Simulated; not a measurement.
# CaSe, a composed functional: a self-consistent calculation at fixed positions

Program: an electronic-structure code (development build), plane waves with its own PAW datasets. The cell matches entry 9008607 of the Crystallography Open Database, at 1.010 times its volume per atom.

## Input

Lengths are in Å, energies in eV and positions fractional. Keys for the starting density, mixing and convergence are left out.

```yaml
crystal:
  lattice:
    - [0.0, 2.964985, 2.964985]
    - [2.964985, 0.0, 2.964985]
    - [2.964985, 2.964985, 0.0]
  atoms:
    - { symbol: Ca, position: [0.0, 0.0, 0.0] }
    - { symbol: Se, position: [0.5, 0.5, 0.5] }
kpoints:
  mp_grid: { grid: [5, 5, 5], shift: [0.0, 0.0, 0.0] }
magnetization:
  spin_polarized: false
scf:
  occupations: { method: fermi_dirac }
  lower_state_search: "off"
hamiltonian:
  pseudopotentials: { kind: paw }
  xc: { exchange: { pbe: 0.45, rpbe: 0.55 }, correlation: pbe }
basis:
  ecutwfc: 420
```

## Result

- Free energy: -7295.6589 eV per cell, -3647.8294 eV per atom (its zero depends on the PAW datasets)
- Energy extrapolated to zero smearing: -7295.6589 eV per cell
- Valence electrons: 26
- k-points at the start of the run: 10
- Spin: not polarised

Electrons near each atom are the smooth valence density's integral over a sphere (radii in Å: Ca 1.40, Se 1.40). The spheres may overlap, only waves up to 11 Å⁻¹ are summed, and the values aren't ionic charges.

| Atom | Electrons |
|---|---|
| Ca 1 | 8.39 |
| Se 2 | 15.18 |

Long-wave Fourier components of the smooth valence density, as its integral over the cell times exp(-iG·r), in electrons:

| h k l | d, Å | Re | Im |
|---|---|---|---|
| 0 0 1 | 3.424 | -5.69 | 0.00 |
| 0 1 0 | 3.424 | -5.69 | 0.00 |
| 1 0 0 | 3.424 | -5.69 | 0.00 |
| 1 1 1 | 3.424 | -5.69 | 0.00 |
| 0 1 1 | 2.965 | 16.4 | 0.00 |
| 1 0 1 | 2.965 | 16.4 | 0.00 |
| 1 1 0 | 2.965 | 16.4 | 0.00 |
| 1 2 1 | 2.097 | 11.9 | 0.00 |
| 2 1 1 | 2.097 | 11.9 | 0.00 |
| 0 1 -1 | 2.097 | 11.9 | 0.00 |
| 1 0 -1 | 2.097 | 11.9 | 0.00 |
| 1 1 2 | 2.097 | 11.9 | 0.00 |
| 1 -1 0 | 2.097 | 11.9 | 0.00 |
| 0 1 2 | 1.788 | -3.85 | 0.00 |

This state isn't known to be the ground state.
